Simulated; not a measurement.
# Sm2W4, PBE: a self-consistent calculation at fixed positions

Program: an electronic-structure code (development build), plane waves with its own PAW datasets. The cell is a known structure type with other elements put in, at an estimated volume. It was generated, and needn't be a real material.

## Input

Lengths are in Å, energies in eV and positions fractional. Keys for the starting density, mixing and convergence are left out.

```yaml
crystal:
  lattice:
    - [0.0, 4.052054, 4.052054]
    - [4.052054, 0.0, 4.052054]
    - [4.052054, 4.052054, 0.0]
  atoms:
    - { symbol: Sm, position: [0.0, 0.0, 0.0] }
    - { symbol: Sm, position: [0.25, 0.25, 0.25] }
    - { symbol: W, position: [0.625, 0.625, 0.625] }
    - { symbol: W, position: [0.125, 0.625, 0.625] }
    - { symbol: W, position: [0.625, 0.625, 0.125] }
    - { symbol: W, position: [0.625, 0.125, 0.625] }
kpoints:
  mp_grid: { grid: [4, 4, 4], shift: [0.0, 0.0, 0.0] }
magnetization:
  spin_polarized: false
scf:
  occupations: { method: gaussian, width: 0.1972 }
  lower_state_search: "off"
hamiltonian:
  pseudopotentials: { kind: paw }
  xc: pbe
basis:
  ecutwfc: 420
```

## Result

- Free energy: -58016.8794 eV per cell, -9669.4799 eV per atom (its zero depends on the PAW datasets)
- Energy extrapolated to zero smearing: -58016.3001 eV per cell
- Valence electrons: 88
- k-points at the start of the run: 8
- Spin: not polarised

Electrons near each atom are the smooth valence density's integral over a sphere (radii in Å: Sm 1.40, W 1.40). The spheres may overlap, only waves up to 11 Å⁻¹ are summed, and the values aren't ionic charges.

| Atom | Electrons |
|---|---|
| Sm 1 | 13.72 |
| Sm 2 | 13.72 |
| W 3 | 12.31 |
| W 4 | 12.31 |
| W 5 | 12.31 |
| W 6 | 12.31 |

Long-wave Fourier components of the smooth valence density, as its integral over the cell times exp(-iG·r), in electrons:

| h k l | d, Å | Re | Im |
|---|---|---|---|
| 0 0 1 | 4.679 | -2.91 | 2.91 |
| 0 1 0 | 4.679 | -2.91 | 2.91 |
| 1 0 0 | 4.679 | -2.91 | 2.91 |
| 1 1 1 | 4.679 | -2.91 | -2.91 |
| 0 1 -1 | 2.865 | 16.5 | 0.00 |
| 1 0 -1 | 2.865 | 16.5 | 0.00 |
| 1 1 2 | 2.865 | 16.5 | 0.00 |
| 1 2 1 | 2.865 | 16.5 | 0.00 |
| 1 -1 0 | 2.865 | 16.5 | 0.00 |
| 2 1 1 | 2.865 | 16.5 | 0.00 |
| 0 1 2 | 2.443 | 14.6 | 14.6 |
| 0 2 1 | 2.443 | 14.6 | 14.6 |
| 1 0 2 | 2.443 | 14.6 | 14.6 |
| 1 1 -1 | 2.443 | 14.6 | -14.6 |

This state isn't known to be the ground state.
